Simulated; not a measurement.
# CoV3N, HSE06: a self-consistent calculation at fixed positions

Program: an electronic-structure code (development build), plane waves with its own PAW datasets. The cell is a known structure type with other elements put in, at an estimated volume. It was generated, and needn't be a real material.

## Input

Lengths are in Å, energies in eV and positions fractional. Keys for the starting density, mixing and convergence are left out.

```yaml
crystal:
  lattice:
    - [3.94412, 0.0, 0.0]
    - [0.0, 3.94412, 0.0]
    - [0.0, 0.0, 3.94412]
  atoms:
    - { symbol: Co, position: [0.0, 0.0, 0.0], spin: 3.0 }
    - { symbol: V, position: [0.0, 0.5, 0.5], spin: 2.0 }
    - { symbol: V, position: [0.5, 0.0, 0.5], spin: 2.0 }
    - { symbol: V, position: [0.5, 0.5, 0.0], spin: 2.0 }
    - { symbol: "N", position: [0.5, 0.5, 0.5] }
kpoints:
  mp_grid: { grid: [5, 5, 5], shift: [0, 0, 0] }
magnetization:
  spin_polarized: true
scf:
  occupations: { method: fermi_dirac }
hamiltonian:
  pseudopotentials: { kind: paw }
  xc: hse06
basis:
  ecutwfc: 420
```

## Result

- Free energy: -14243.9067 eV per cell, -2848.7813 eV per atom (its zero depends on the PAW datasets)
- Energy extrapolated to zero smearing: -14243.8762 eV per cell
- Valence electrons: 61
- k-points at the start of the run: 10
- Spin: collinear
- Total spin moment of the cell: about 2.8 μB

Electrons near each atom are the smooth valence density's integral over a sphere (radii in Å: Co 1.39, V 1.40, N 1.02). The spheres may overlap, only waves up to 11 Å⁻¹ are summed, and the values aren't ionic charges. The spin moments are the program's own, from other spheres that don't overlap.

| Atom | Electrons | Spin moment, μB |
|---|---|---|
| Co 1 | 16.49 | 1.99 |
| V 2 | 12.62 | -1.28 |
| V 3 | 12.61 | 1.03 |
| V 4 | 12.61 | 1.03 |
| N 5 | 5.30 | -0.03 |

Long-wave Fourier components of the smooth valence density, as its integral over the cell times exp(-iG·r), in electrons:

| h k l | d, Å | Re | Im |
|---|---|---|---|
| 0 0 1 | 3.944 | 0.38 | 0.00 |
| 0 1 0 | 3.944 | 0.38 | 0.00 |
| 1 0 0 | 3.944 | 0.37 | 0.00 |
| 0 1 1 | 2.789 | 7.40 | 0.00 |
| 0 1 -1 | 2.789 | 7.40 | 0.00 |
| 1 0 1 | 2.789 | 7.35 | 0.00 |
| 1 0 -1 | 2.789 | 7.35 | 0.00 |
| 1 1 0 | 2.789 | 7.35 | 0.00 |
| 1 -1 0 | 2.789 | 7.35 | 0.00 |
| 1 1 1 | 2.277 | 27.5 | 0.00 |
| 1 1 -1 | 2.277 | 27.5 | 0.00 |
| 1 -1 1 | 2.277 | 27.5 | 0.00 |
| 1 -1 -1 | 2.277 | 27.5 | 0.00 |
| 0 0 2 | 1.972 | 28.2 | 0.00 |

This state isn't known to be the ground state. A hybrid can settle in a wrong state on a partly filled d or f shell, so these values are doubtful.
